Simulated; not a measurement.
# NH3, PBE: a self-consistent calculation at fixed positions

Program: an electronic-structure code (development build), plane waves with its own PAW datasets. The system is an isolated atom, molecule or cluster in a periodic box.

## Input

Lengths are in Å, energies in eV and positions fractional. Keys for the starting density, mixing and convergence are left out.

```yaml
crystal:
  lattice:
    - [8.612251, 0.0, 0.0]
    - [0.0, 8.613381, 0.0]
    - [0.0, 0.0, 7.91906]
  atoms:
    - { symbol: "N", position: [0.467880521, 0.468953488, 0.451115889] }
    - { symbol: H, position: [0.585193996, 0.442918692, 0.463314358] }
    - { symbol: H, position: [0.457544274, 0.585248379, 0.468422747] }
    - { symbol: H, position: [0.414806004, 0.414751621, 0.548884111] }
kpoints:
  mp_grid: { grid: [1, 1, 1], shift: [0.0, 0.0, 0.0] }
magnetization:
  spin_polarized: false
scf:
  occupations: { method: fermi_dirac }
  lower_state_search: "off"
hamiltonian:
  pseudopotentials: { kind: paw }
  xc: pbe
basis:
  ecutwfc: 420
```

## Result

- Free energy: -432.6291 eV per cell, -108.1573 eV per atom (its zero depends on the PAW datasets)
- Energy extrapolated to zero smearing: -432.6291 eV per cell
- Valence electrons: 8
- k-points at the start of the run: 1
- Spin: not polarised

Electrons near each atom are the smooth valence density's integral over a sphere (radii in Å: N 1.02, H 0.66). The spheres may overlap, only waves up to 11 Å⁻¹ are summed, and the values aren't ionic charges.

| Atom | Electrons |
|---|---|
| N 1 | 5.42 |
| H 2 | 0.92 |
| H 3 | 0.97 |
| H 4 | 0.97 |

Long-wave Fourier components of the smooth valence density, as its integral over the cell times exp(-iG·r), in electrons:

| h k l | d, Å | Re | Im |
|---|---|---|---|
| 0 1 0 | 8.613 | -7.22 | -1.31 |
| 1 0 0 | 8.612 | -7.23 | -1.27 |
| 0 0 1 | 7.919 | -7.11 | -1.70 |
| 1 1 0 | 6.090 | 6.36 | 2.27 |
| 1 -1 0 | 6.090 | 6.71 | -0.01 |
| 0 1 1 | 5.830 | 6.21 | 2.71 |
| 0 1 -1 | 5.830 | 6.64 | -0.43 |
| 1 0 1 | 5.829 | 6.23 | 2.68 |
| 1 0 -1 | 5.829 | 6.64 | -0.46 |
| 1 1 1 | 4.828 | -5.29 | -3.46 |
| 1 1 -1 | 4.828 | -6.07 | -0.53 |
| 1 -1 1 | 4.828 | -5.99 | -1.42 |
| 1 -1 -1 | 4.828 | -5.97 | 1.44 |
| 0 2 0 | 4.307 | 5.30 | 2.14 |

This state isn't known to be the ground state.
